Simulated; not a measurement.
# CdCrF6, PBE with spin-orbit coupling: a self-consistent calculation at fixed positions

Program: an electronic-structure code (development build), plane waves with its own PAW datasets. The cell is strained, with displaced atoms. It was generated, and needn't be a real material.

## Input

Lengths are in Å, energies in eV and positions fractional. Keys for the starting density, mixing and convergence are left out.

```yaml
crystal:
  lattice:
    - [2.617408, 4.381472, -0.01665]
    - [-2.556763, 4.346458, -0.067425]
    - [0.026131, -2.953617, 4.69706]
  atoms:
    - { symbol: Cd, position: [0.494095, 0.508505, 0.493741] }
    - { symbol: Cr, position: [0.992503, 0.003635, 0.003556], spin: 3, spin_axis: [0.00471, -0.53232, 0.84653] }
    - { symbol: F, position: [0.228528, 0.625622, 0.762529] }
    - { symbol: F, position: [0.92406, 0.222855, 0.78213] }
    - { symbol: F, position: [0.633842, 0.920931, 0.775086] }
    - { symbol: F, position: [0.792349, 0.384201, 0.238826] }
    - { symbol: F, position: [0.064146, 0.784104, 0.237104] }
    - { symbol: F, position: [0.3698, 0.087691, 0.232215] }
kpoints:
  mp_grid: { grid: [4, 4, 4], shift: [0.5, 0.0, 0.0] }
magnetization:
  noncollinear: true
  spin_orbit: true
scf:
  occupations: { method: fermi_dirac }
hamiltonian:
  pseudopotentials: { kind: paw_fr }
  xc: pbe
basis:
  ecutwfc: 420
```

## Result

- Free energy: -16487.3160 eV per cell, -2060.9145 eV per atom (its zero depends on the PAW datasets)
- Energy extrapolated to zero smearing: -16487.2303 eV per cell
- Valence electrons: 76
- k-points at the start of the run: 64
- Spin: spinor wavefunctions
- Total spin moment of the cell: about (0.9, -1.8, 0.4) μB

Electrons near each atom are the smooth valence density's integral over a sphere (radii in Å: Cd 1.40, Cr 1.40, F 0.96). The spheres may overlap, only waves up to 11 Å⁻¹ are summed, and the values aren't ionic charges. The spin moments are the program's own, under a smooth weight round each atom that overlaps its neighbours', so an atom can show some of a neighbour's spin and they needn't add up to the total.

| Atom | Electrons | Spin moment (x, y, z), μB |
|---|---|---|
| Cd 1 | 18.68 | 0.00, 0.00, 0.00 |
| Cr 2 | 14.75 | 0.79, -1.57, 0.37 |
| F 3 | 6.70 | 0.04, -0.09, 0.02 |
| F 4 | 6.69 | 0.06, -0.12, 0.03 |
| F 5 | 6.73 | 0.07, -0.14, 0.03 |
| F 6 | 6.70 | 0.06, -0.12, 0.03 |
| F 7 | 6.69 | 0.05, -0.10, 0.02 |
| F 8 | 6.71 | 0.05, -0.10, 0.02 |

Long-wave Fourier components of the smooth valence density, as its integral over the cell times exp(-iG·r), in electrons:

| h k l | d, Å | Re | Im |
|---|---|---|---|
| 0 0 1 | 4.668 | -0.76 | -1.05 |
| 1 0 0 | 4.274 | 0.26 | 0.23 |
| 1 1 -1 | 4.189 | -0.84 | -0.38 |
| 0 1 0 | 4.185 | -0.95 | 0.54 |
| 0 1 -1 | 3.785 | 29.0 | -2.06 |
| 1 0 -1 | 3.760 | 28.0 | 2.11 |
| 1 1 0 | 3.671 | 27.1 | -0.05 |
| 1 0 1 | 2.768 | 20.0 | 0.85 |
| 1 1 -2 | 2.757 | 19.3 | -1.32 |
| 0 1 1 | 2.710 | 19.7 | -0.96 |
| 1 -1 0 | 2.587 | 7.56 | 1.79 |
| 2 1 -1 | 2.551 | 5.65 | 0.82 |
| 1 2 -1 | 2.520 | 5.33 | -1.03 |
| 0 1 -2 | 2.395 | -6.69 | 0.93 |

This state isn't known to be the ground state.
